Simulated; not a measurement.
# Co5Y, PBE: a self-consistent calculation at fixed positions

Program: an electronic-structure code (development build), plane waves with its own PAW datasets. The cell is a crystal's, with a point defect. It was generated, and needn't be a real material.

## Input

Lengths are in Å, energies in eV and positions fractional. Keys for the starting density, mixing and convergence are left out.

```yaml
crystal:
  lattice:
    - [2.45225, 4.337376, -0.053018]
    - [-2.428462, 4.323642, 0.026043]
    - [-0.063476, -0.012504, 4.064364]
  atoms:
    - { symbol: Co, position: [0.019815, 0.994851, 0.013038] }
    - { symbol: Co, position: [0.527427, 0.49349, 0.518263] }
    - { symbol: Co, position: [0.492972, 0.024357, 0.49682] }
    - { symbol: Co, position: [0.994513, 0.504584, 0.512912] }
    - { symbol: Co, position: [0.334887, 0.323705, 0.981844] }
    - { symbol: "Y", position: [0.658518, 0.656669, 0.013598] }
kpoints:
  mp_grid: { grid: [4, 4, 5], shift: [0.0, 0.5, 0.5] }
magnetization:
  spin_polarized: false
scf:
  occupations: { method: fermi_dirac }
  lower_state_search: "off"
hamiltonian:
  pseudopotentials: { kind: paw }
  xc: pbe
basis:
  ecutwfc: 420
```

## Result

- Free energy: -29474.2821 eV per cell, -4912.3803 eV per atom (its zero depends on the PAW datasets)
- Energy extrapolated to zero smearing: -29473.9750 eV per cell
- Valence electrons: 96
- k-points at the start of the run: 40
- Spin: not polarised

Electrons near each atom are the smooth valence density's integral over a sphere (radii in Å: Co 1.39, Y 1.40). The spheres may overlap, only waves up to 11 Å⁻¹ are summed, and the values aren't ionic charges.

| Atom | Electrons |
|---|---|
| Co 1 | 16.18 |
| Co 2 | 16.98 |
| Co 3 | 16.90 |
| Co 4 | 16.95 |
| Co 5 | 16.78 |
| Y 6 | 9.63 |

Long-wave Fourier components of the smooth valence density, as its integral over the cell times exp(-iG·r), in electrons:

| h k l | d, Å | Re | Im |
|---|---|---|---|
| 1 1 0 | 4.330 | -11.0 | 3.58 |
| 1 0 0 | 4.261 | -11.3 | -5.71 |
| 0 1 0 | 4.241 | -10.7 | -8.71 |
| 0 0 1 | 4.063 | -7.25 | 2.38 |
| 1 0 -1 | 2.986 | 14.3 | -8.29 |
| 1 1 -1 | 2.972 | 17.6 | 5.83 |
| 0 1 1 | 2.971 | 18.2 | -8.47 |
| 1 1 1 | 2.954 | 14.6 | 3.92 |
| 0 1 -1 | 2.898 | 14.7 | -0.28 |
| 1 0 1 | 2.896 | 16.5 | -11.5 |
| 2 1 0 | 2.490 | 15.6 | 0.91 |
| 1 2 0 | 2.479 | 15.7 | 5.03 |
| 1 -1 0 | 2.439 | 15.0 | -7.85 |
| 2 2 0 | 2.165 | 33.6 | -13.4 |

This state isn't known to be the ground state.
